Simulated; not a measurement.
# Sn4Sb4, PBE with spin-orbit coupling: a self-consistent calculation at fixed positions

Program: an electronic-structure code (development build), plane waves with its own PAW datasets. The cell is strained, with displaced atoms. It was generated, and needn't be a real material.

## Input

Lengths are in Å, energies in eV and positions fractional. Keys for the starting density, mixing and convergence are left out.

```yaml
crystal:
  lattice:
    - [3.57828, 3.610915, -3.629858]
    - [-3.586717, 3.552038, 3.562544]
    - [3.458573, -0.037876, 3.472275]
  atoms:
    - { symbol: Sn, position: [0.262026, 0.25251, 0.523337] }
    - { symbol: Sn, position: [0.791002, 0.762928, 0.535983] }
    - { symbol: Sn, position: [0.511297, 0.061005, 0.967009] }
    - { symbol: Sn, position: [0.025325, 0.467342, 0.954442] }
    - { symbol: Sb, position: [0.936654, 0.960602, 0.05096] }
    - { symbol: Sb, position: [0.473599, 0.510134, 6.7e-05] }
    - { symbol: Sb, position: [0.800579, 0.305849, 0.506083] }
    - { symbol: Sb, position: [0.313148, 0.796711, 0.51814] }
kpoints:
  mp_grid: { grid: [3, 3, 4], shift: [0.5, 0.0, 0.5] }
magnetization:
  noncollinear: true
  spin_orbit: true
scf:
  occupations: { method: fermi_dirac }
hamiltonian:
  pseudopotentials: { kind: paw_fr }
  xc: pbe
basis:
  ecutwfc: 420
```

## Result

- Free energy: -50048.6482 eV per cell, -6256.0810 eV per atom (its zero depends on the PAW datasets)
- Energy extrapolated to zero smearing: -50048.5766 eV per cell
- Valence electrons: 116
- k-points at the start of the run: 18
- Spin: spinor wavefunctions, with every site's spin moment under 0.01 μB

Electrons near each atom are the smooth valence density's integral over a sphere (radii in Å: Sn 1.40, Sb 1.40). The spheres may overlap, only waves up to 11 Å⁻¹ are summed, and the values aren't ionic charges.

| Atom | Electrons |
|---|---|
| Sn 1 | 12.34 |
| Sn 2 | 12.41 |
| Sn 3 | 12.37 |
| Sn 4 | 12.45 |
| Sb 5 | 13.25 |
| Sb 6 | 13.24 |
| Sb 7 | 13.30 |
| Sb 8 | 13.20 |

Long-wave Fourier components of the smooth valence density, as its integral over the cell times exp(-iG·r), in electrons:

| h k l | d, Å | Re | Im |
|---|---|---|---|
| 1 0 0 | 5.884 | 0.24 | 1.80 |
| 0 1 0 | 5.821 | -0.88 | -2.69 |
| 1 -1 0 | 5.076 | 0.68 | 3.32 |
| 0 0 1 | 4.900 | -0.80 | 7.53 |
| 1 0 -1 | 3.793 | -3.94 | 3.61 |
| 0 1 -1 | 3.768 | -1.72 | 1.37 |
| 1 0 1 | 3.739 | -0.76 | -0.81 |
| 0 1 1 | 3.730 | -0.54 | -5.90 |
| 1 1 0 | 3.581 | -1.91 | 2.03 |
| 1 -1 -1 | 3.532 | 3.78 | 11.0 |
| 1 -1 1 | 3.519 | 4.69 | 0.01 |
| 2 -1 0 | 3.073 | 4.38 | 5.92 |
| 1 -2 0 | 3.046 | 2.20 | -12.7 |
| 2 0 0 | 2.942 | 1.85 | 22.0 |

This state isn't known to be the ground state.
